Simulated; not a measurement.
# F5Be2K, B3LYP: a self-consistent calculation at fixed positions

Program: an electronic-structure code (development build), plane waves with its own PAW datasets. The cell is a known structure type with other elements put in, at an estimated volume, with no exact symmetry. It was generated, and needn't be a real material.

## Input

Lengths are in Å, energies in eV and positions fractional. Keys for the starting density, mixing and convergence are left out.

```yaml
crystal:
  lattice:
    - [3.931366, 2.321187, 0.0]
    - [3.967833, -2.321187, 0.0]
    - [0.105729, -0.034062, -6.057013]
  atoms:
    - { symbol: F, position: [0.323, 0.315, 0.2] }
    - { symbol: F, position: [0.584, 0.916, 0.475] }
    - { symbol: Be, position: [0.695, 0.605, 0.587] }
    - { symbol: F, position: [0.661, 0.673, 0.825] }
    - { symbol: F, position: [0.034, 0.366, 0.533] }
    - { symbol: Be, position: [0.36, 0.26, 0.437] }
    - { symbol: F, position: [0.47, 0.48, 0.53] }
    - { symbol: K, position: [0.0, 0.0, 0.0] }
kpoints:
  mp_grid: { grid: [3, 3, 2], shift: [0, 0, 0] }
magnetization:
  spin_polarized: false
scf:
  occupations: { method: cold, width: 0.108 }
hamiltonian:
  pseudopotentials: { kind: paw }
  xc: b3lyp
basis:
  ecutwfc: 420
```

## Result

The hybrid ran on the mesh above. Its free energy and density were then corrected to a 5×5×3 mesh, by adding the change that a BLYP run showed between the two meshes.

- Free energy: -5797.0665 eV per cell, -724.6333 eV per atom (its zero depends on the PAW datasets)
- Valence electrons: 48
- k-points at the start of the run: 10
- Spin: not polarised

Electrons near each atom are the smooth valence density's integral over a sphere (radii in Å: F 0.96, Be 1.31, K 1.40). The spheres may overlap, only waves up to 11 Å⁻¹ are summed, and the values aren't ionic charges.

| Atom | Electrons |
|---|---|
| F 1 | 6.82 |
| F 2 | 6.95 |
| Be 3 | 8.38 |
| F 4 | 6.82 |
| F 5 | 6.94 |
| Be 6 | 8.45 |
| F 7 | 6.94 |
| K 8 | 7.78 |

Long-wave Fourier components of the smooth valence density, as the integral over the cell of the density times exp(-iG·r), in electrons:

| h k l | d, Å | Re | Im |
|---|---|---|---|
| 0 0 1 | 6.057 | -9.34 | 1.34 |
| 0 1 0 | 4.016 | -4.85 | -2.79 |
| 1 0 0 | 3.989 | -6.10 | 0.47 |
| 1 1 0 | 3.949 | -7.17 | -2.56 |
| 0 1 1 | 3.368 | -0.21 | -0.11 |
| 1 0 1 | 3.337 | -0.18 | 0.59 |
| 1 1 1 | 3.335 | 18.1 | 2.80 |
| 0 1 -1 | 3.326 | 17.2 | 6.10 |
| 1 0 -1 | 3.325 | 17.8 | -0.66 |
| 1 1 -1 | 3.282 | -1.18 | -1.27 |
| 0 0 2 | 3.029 | 13.4 | -1.42 |
| 0 1 2 | 2.434 | -4.81 | 3.25 |
| 1 1 2 | 2.424 | 8.55 | -3.54 |
| 1 0 2 | 2.417 | -3.94 | -0.68 |

This state isn't known to be the ground state.
